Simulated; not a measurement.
# CsNdRh2, PBE: a self-consistent calculation at fixed positions

Program: an electronic-structure code (development build), plane waves with its own PAW datasets. The cell is a known structure type with other elements put in, at an estimated volume. It was generated, and needn't be a real material.

## Input

Lengths are in Å, energies in eV and positions fractional. Keys for the starting density, mixing and convergence are left out.

```yaml
crystal:
  lattice:
    - [2.05345049, 3.55667645, 0.0]
    - [-2.05345049, 3.55667645, 0.0]
    - [-2.05345049, 1.18555551, 7.87373749]
  atoms:
    - { symbol: Cs, position: [0.5, 0.0, 0.5] }
    - { symbol: Nd, position: [0.0, 0.0, 0.0] }
    - { symbol: Rh, position: [0.26809, 0.46382, 0.80427] }
    - { symbol: Rh, position: [0.73191, 0.53618, 0.19573] }
kpoints:
  mp_grid: { grid: [5, 5, 3], shift: [0.0, 0.5, 0.5] }
magnetization:
  spin_polarized: true
scf:
  occupations: { method: fermi_dirac }
hamiltonian:
  pseudopotentials: { kind: paw }
  xc: pbe
basis:
  ecutwfc: 420
```

## Result

- Free energy: -25806.1832 eV per cell, -6451.5458 eV per atom (its zero depends on the PAW datasets)
- Energy extrapolated to zero smearing: -25806.0833 eV per cell
- Valence electrons: 57
- k-points at the start of the run: 24
- Spin: collinear
- Total spin moment of the cell: about 2.6 μB

Electrons near each atom are the smooth valence density's integral over a sphere (radii in Å: Cs 1.40, Nd 1.40, Rh 1.40). The spheres may overlap, only waves up to 11 Å⁻¹ are summed, and the values aren't ionic charges. The spin moments are the program's own, from other spheres that don't overlap.

| Atom | Electrons | Spin moment, μB |
|---|---|---|
| Cs 1 | 6.70 | -0.01 |
| Nd 2 | 11.69 | 2.98 |
| Rh 3 | 16.14 | -0.30 |
| Rh 4 | 16.14 | -0.30 |

Long-wave Fourier components of the smooth valence density, as its integral over the cell times exp(-iG·r), in electrons:

| h k l | d, Å | Re | Im |
|---|---|---|---|
| 0 0 1 | 7.874 | 15.5 | 0.00 |
| 0 0 2 | 3.937 | -6.86 | 0.00 |
| 0 1 1 | 3.517 | 1.12 | 0.00 |
| 1 0 0 | 3.517 | 1.12 | 0.00 |
| 1 1 0 | 3.517 | 1.12 | 0.00 |
| 0 1 0 | 3.406 | -11.8 | 0.00 |
| 1 0 -1 | 3.406 | -11.8 | 0.00 |
| 1 1 1 | 3.406 | -11.8 | 0.00 |
| 0 1 2 | 3.047 | 29.3 | 0.00 |
| 1 0 1 | 3.047 | 29.3 | 0.00 |
| 1 1 -1 | 3.047 | 29.3 | 0.00 |
| 0 1 -1 | 2.841 | -7.66 | 0.00 |
| 1 0 -2 | 2.841 | -7.65 | 0.00 |
| 1 1 2 | 2.841 | -7.65 | 0.00 |

This state isn't known to be the ground state. An open f shell has many self-consistent states, and a run often ends in a higher one.
